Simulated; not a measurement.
# HgSnCu2S4, a composed functional: a self-consistent calculation at fixed positions

Program: an electronic-structure code (development build), plane waves with its own PAW datasets. The cell is strained, with displaced atoms. It was generated, and needn't be a real material.

## Input

Lengths are in Å, energies in eV and positions fractional. Keys for the starting density, mixing and convergence are left out.

```yaml
crystal:
  lattice:
    - [-0.102685, 5.334973, 0.126356]
    - [5.287716, -0.102685, 0.080787]
    - [2.513897, 2.493181, -5.227792]
  atoms:
    - { symbol: Hg, position: [0.005306, 0.96712, 0.006874] }
    - { symbol: Sn, position: [0.50189, 0.51094, 0.006312] }
    - { symbol: Cu, position: [0.264521, 0.777383, 0.495533] }
    - { symbol: Cu, position: [0.750113, 0.235143, 0.504415] }
    - { symbol: S, position: [0.563613, 0.559787, 0.319132] }
    - { symbol: S, position: [0.408777, 0.908093, 0.699058] }
    - { symbol: S, position: [0.11254, 0.162749, 0.284552] }
    - { symbol: S, position: [0.855849, 0.40977, 0.71452] }
kpoints:
  mp_grid: { grid: [4, 4, 4], shift: [0.5, 0.5, 0.5] }
magnetization:
  spin_polarized: false
scf:
  occupations: { method: fermi_dirac }
  lower_state_search: "off"
hamiltonian:
  pseudopotentials: { kind: paw }
  xc:
    exchange: { pbe: { weight: 1.0, kappa: 1.183, mu: 0.2051 } }
    correlation: lyp
basis:
  ecutwfc: 420
```

## Result

- Free energy: -36650.2286 eV per cell, -4581.2786 eV per atom (its zero depends on the PAW datasets)
- Energy extrapolated to zero smearing: -36650.2269 eV per cell
- Valence electrons: 96
- k-points at the start of the run: 32
- Spin: not polarised

Electrons near each atom are the smooth valence density's integral over a sphere (radii in Å: Hg 1.40, Sn 1.40, Cu 1.40, S 1.32). The spheres may overlap, only waves up to 11 Å⁻¹ are summed, and the values aren't ionic charges.

| Atom | Electrons |
|---|---|
| Hg 1 | 18.63 |
| Sn 2 | 12.67 |
| Cu 3 | 19.08 |
| Cu 4 | 19.58 |
| S 5 | 5.68 |
| S 6 | 5.85 |
| S 7 | 5.69 |
| S 8 | 5.60 |

Long-wave Fourier components of the smooth valence density, as its integral over the cell times exp(-iG·r), in electrons:

| h k l | d, Å | Re | Im |
|---|---|---|---|
| 0 0 1 | 5.325 | -11.7 | -0.98 |
| 1 0 0 | 4.858 | 2.29 | -0.41 |
| 0 1 0 | 4.793 | 7.80 | 1.83 |
| 1 0 1 | 4.676 | 5.20 | -1.25 |
| 0 1 1 | 4.675 | 0.52 | 5.10 |
| 1 -1 0 | 3.828 | -7.87 | -2.89 |
| 1 1 1 | 3.679 | -7.03 | 3.54 |
| 1 -1 -1 | 3.125 | 48.6 | 8.74 |
| 1 1 0 | 3.107 | 50.1 | -11.1 |
| 1 -1 1 | 3.091 | 51.4 | -14.0 |
| 1 0 -1 | 3.021 | 8.98 | 0.00 |
| 0 1 -1 | 2.990 | 1.17 | 2.58 |
| 1 1 2 | 2.952 | 49.0 | 7.02 |
| 0 1 2 | 2.905 | 7.58 | 2.46 |

This state isn't known to be the ground state.
